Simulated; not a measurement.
# As4O6KN3, a composed functional: a self-consistent calculation at fixed positions

Program: an electronic-structure code (development build), plane waves with its own PAW datasets. The cell is disordered. It was generated, and needn't be a real material.

## Input

Lengths are in Å, energies in eV and positions fractional. Keys for the starting density, mixing and convergence are left out.

```yaml
crystal:
  lattice:
    - [5.848018, -0.400163, -0.395782]
    - [0.0645, 6.759055, -0.486885]
    - [0.133296, 1.25019, 6.369714]
  atoms:
    - { symbol: As, position: [0.573797, 0.312557, 0.689534] }
    - { symbol: As, position: [0.138922, 0.83374, 0.405766] }
    - { symbol: As, position: [0.689769, 0.97821, 0.473238] }
    - { symbol: As, position: [0.631376, 0.973851, 0.015548] }
    - { symbol: O, position: [0.17766, 0.231456, 0.540317] }
    - { symbol: O, position: [0.886109, 0.569529, 0.601383] }
    - { symbol: O, position: [0.938706, 0.140316, 0.772127] }
    - { symbol: O, position: [0.03108, 0.880451, 0.023468] }
    - { symbol: O, position: [0.381615, 0.428986, 0.988263] }
    - { symbol: O, position: [0.352143, 0.985346, 0.699215] }
    - { symbol: K, position: [0.890009, 0.428949, 0.153537] }
    - { symbol: "N", position: [0.244786, 0.541193, 0.677952] }
    - { symbol: "N", position: [0.306237, 0.731694, 0.92716] }
    - { symbol: "N", position: [0.252932, 0.136655, 0.955535] }
kpoints:
  mp_grid: { grid: [3, 3, 3], shift: [0.5, 0.0, 0.5] }
magnetization:
  spin_polarized: false
scf:
  occupations: { method: gaussian, width: 0.0361 }
  lower_state_search: "off"
hamiltonian:
  pseudopotentials: { kind: paw }
  xc: { exchange: rpbe, correlation: pbe }
basis:
  ecutwfc: 420
```

## Result

- Free energy: -25528.2195 eV per cell, -1823.4443 eV per atom (its zero depends on the PAW datasets)
- Energy extrapolated to zero smearing: -25528.2149 eV per cell
- Valence electrons: 120
- k-points at the start of the run: 14
- Spin: not polarised

Electrons near each atom are the smooth valence density's integral over a sphere (radii in Å: As 1.40, O 0.95, K 1.40, N 1.02). The spheres may overlap, only waves up to 11 Å⁻¹ are summed, and the values aren't ionic charges.

| Atom | Electrons |
|---|---|
| As 1 | 13.37 |
| As 2 | 13.34 |
| As 3 | 13.49 |
| As 4 | 13.48 |
| O 5 | 5.23 |
| O 6 | 5.28 |
| O 7 | 5.24 |
| O 8 | 5.28 |
| O 9 | 5.27 |
| O 10 | 5.29 |
| K 11 | 7.79 |
| N 12 | 4.13 |
| N 13 | 4.12 |
| N 14 | 4.13 |

Long-wave Fourier components of the smooth valence density, as its integral over the cell times exp(-iG·r), in electrons:

| h k l | d, Å | Re | Im |
|---|---|---|---|
| 0 1 0 | 6.719 | 23.2 | -3.47 |
| 0 0 1 | 6.435 | -5.02 | 17.8 |
| 1 0 0 | 5.858 | -2.90 | 0.80 |
| 0 1 1 | 4.951 | 15.3 | -6.41 |
| 1 -1 0 | 4.522 | -13.7 | -4.66 |
| 1 0 -1 | 4.450 | -10.9 | 12.6 |
| 0 1 -1 | 4.394 | -18.1 | 2.60 |
| 1 1 0 | 4.316 | 3.09 | 18.6 |
| 1 0 1 | 4.223 | -3.57 | -14.2 |
| 1 -1 -1 | 3.930 | -0.51 | 5.78 |
| 1 1 1 | 3.649 | -3.91 | 1.58 |
| 1 1 -1 | 3.524 | 0.49 | -7.22 |
| 1 -1 1 | 3.506 | 5.78 | 12.7 |
| 0 2 0 | 3.360 | 15.4 | 21.2 |

This state isn't known to be the ground state.
